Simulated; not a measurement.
# La2NiO4, r2SCAN +U: a self-consistent calculation at fixed positions

Program: an electronic-structure code (development build), plane waves with its own PAW datasets. The cell matches entry 2002192 of the Crystallography Open Database, at 1.031 times its volume per atom.

## Input

Lengths are in Å, energies in eV and positions fractional. Keys for the starting density, mixing and convergence are left out.

```yaml
crystal:
  lattice:
    - [-1.95402797, 1.95402797, 6.38682804]
    - [1.95402797, -1.95402797, 6.38682804]
    - [1.95402797, 1.95402797, -6.38682804]
  atoms:
    - { symbol: La, position: [0.3614, 0.3614, 0.0] }
    - { symbol: La, position: [0.6386, 0.6386, 0.0] }
    - { symbol: Ni, position: [0.0, 0.0, 0.0] }
    - { symbol: O, position: [0.5, 0.0, 0.5] }
    - { symbol: O, position: [0.0, 0.5, 0.5] }
    - { symbol: O, position: [0.177, 0.177, 0.0] }
    - { symbol: O, position: [0.823, 0.823, 0.0] }
kpoints:
  mp_grid: { grid: [5, 5, 6], shift: [0.5, 0.5, 0.0] }
magnetization:
  spin_polarized: true
scf:
  occupations: { method: fermi_dirac }
hamiltonian:
  pseudopotentials: { kind: paw }
  xc: r2scan
  hubbard:
    projectors: all-electron-ortho-atomic
    sites: [{ species: Ni, l: d, u_eff: 6.62 }]
basis:
  ecutwfc: 500
```

## Result

- Free energy: -20658.0193 eV per cell, -2951.1456 eV per atom (its zero depends on the PAW datasets)
- Energy extrapolated to zero smearing: -20658.0188 eV per cell
- Valence electrons: 64
- k-points at the start of the run: 48
- Spin: collinear
- Total spin moment of the cell: about 2.0 μB

Electrons near each atom are the smooth valence density's integral over a sphere (radii in Å: La 1.40, Ni 1.38, O 0.95). The spheres may overlap, only waves up to 11 Å⁻¹ are summed, and the values aren't ionic charges. The spin moments are the program's own, from other spheres that don't overlap.

| Atom | Electrons | Spin moment, μB |
|---|---|---|
| La 1 | 8.14 | 0.00 |
| La 2 | 8.14 | 0.00 |
| Ni 3 | 18.01 | 1.74 |
| O 4 | 5.79 | 0.06 |
| O 5 | 5.79 | 0.06 |
| O 6 | 5.64 | 0.03 |
| O 7 | 5.64 | 0.03 |

Eigenvalues of the Hubbard occupation matrices (spin up; spin down):

- Ni 3 3d: 0.99 0.99 1.00 1.00 1.00; 0.08 0.14 0.99 0.99 0.99

Long-wave Fourier components of the smooth valence density, as its integral over the cell times exp(-iG·r), in electrons:

| h k l | d, Å | Re | Im |
|---|---|---|---|
| 1 1 -1 | 6.387 | 18.3 | 0.00 |
| 0 1 0 | 3.737 | 12.1 | 0.00 |
| 0 1 -1 | 3.737 | 12.1 | 0.00 |
| 1 0 0 | 3.737 | 12.1 | 0.00 |
| 1 0 -1 | 3.737 | 12.1 | 0.00 |
| 2 2 -2 | 3.193 | 12.6 | 0.00 |
| 1 2 -1 | 2.879 | 10.9 | 0.00 |
| 1 2 -2 | 2.879 | 10.9 | 0.00 |
| 2 1 -1 | 2.879 | 10.9 | 0.00 |
| 2 1 -2 | 2.879 | 10.9 | 0.00 |
| 0 0 1 | 2.763 | 19.9 | 0.00 |
| 1 -1 0 | 2.763 | 19.9 | 0.00 |
| 0 2 -1 | 2.536 | -1.67 | 0.00 |
| 1 1 0 | 2.536 | -1.67 | 0.00 |

This state isn't known to be the ground state.
